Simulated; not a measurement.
# Li2Au2P2, a composed functional: a self-consistent calculation at fixed positions

Program: an electronic-structure code (development build), plane waves with its own PAW datasets. The cell is a known structure type with other elements put in, at an estimated volume. It was generated, and needn't be a real material.

## Input

Lengths are in Å, energies in eV and positions fractional. Keys for the starting density, mixing and convergence are left out.

```yaml
crystal:
  lattice:
    - [2.243025, 3.885033, 0.0]
    - [-2.243025, 3.885033, 0.0]
    - [0.0, 0.0, 5.798212]
  atoms:
    - { symbol: Li, position: [0.0, 0.0, 0.0] }
    - { symbol: Li, position: [0.0, 0.0, 0.5] }
    - { symbol: Au, position: [0.3333, 0.3334, 0.25] }
    - { symbol: Au, position: [0.6666, 0.6667, 0.75] }
    - { symbol: P, position: [0.6667, 0.6666, 0.25] }
    - { symbol: P, position: [0.3334, 0.3333, 0.75] }
kpoints:
  mp_grid: { grid: [3, 3, 2], shift: [0, 0, 0] }
magnetization:
  spin_polarized: false
scf:
  occupations: { method: fermi_dirac }
hamiltonian:
  pseudopotentials: { kind: paw }
  xc:
    exchange: pbe
    correlation: pbe
    exx: { coeff: 0.1, omega: 0.111 }
basis:
  ecutwfc: 420
```

## Result

The hybrid ran on the mesh above. Its free energy and density were then corrected to a 5×5×3 mesh, by adding the change that a PBE run showed between the two meshes.

- Free energy: -28223.7423 eV per cell, -4703.9570 eV per atom (its zero depends on the PAW datasets)
- Valence electrons: 54
- k-points at the start of the run: 8
- Spin: not polarised

Electrons near each atom are the smooth valence density's integral over a sphere (radii in Å: Li 1.40, Au 1.40, P 1.39). The spheres may overlap, only waves up to 11 Å⁻¹ are summed, and the values aren't ionic charges.

| Atom | Electrons |
|---|---|
| Li 1 | 2.61 |
| Li 2 | 2.61 |
| Au 3 | 17.85 |
| Au 4 | 17.85 |
| P 5 | 4.36 |
| P 6 | 4.36 |

Long-wave Fourier components of the smooth valence density, as its integral over the cell times exp(-iG·r), in electrons:

| h k l | d, Å | Re | Im |
|---|---|---|---|
| 0 1 0 | 3.885 | -12.6 | 0.00 |
| 1 0 0 | 3.885 | -12.6 | 0.00 |
| 1 1 0 | 3.885 | -12.6 | 0.00 |
| 0 1 1 | 3.228 | -18.0 | 0.01 |
| 0 1 -1 | 3.228 | 18.0 | -0.01 |
| 1 0 1 | 3.228 | -18.0 | -0.01 |
| 1 0 -1 | 3.228 | 18.0 | 0.01 |
| 1 1 1 | 3.228 | 18.0 | 0.00 |
| 1 1 -1 | 3.228 | -18.0 | 0.00 |
| 0 0 2 | 2.899 | -22.2 | 0.00 |
| 0 1 2 | 2.324 | 12.8 | 0.00 |
| 0 1 -2 | 2.324 | 12.8 | 0.00 |
| 1 0 2 | 2.324 | 12.8 | 0.00 |
| 1 0 -2 | 2.324 | 12.8 | 0.00 |

This state isn't known to be the ground state.
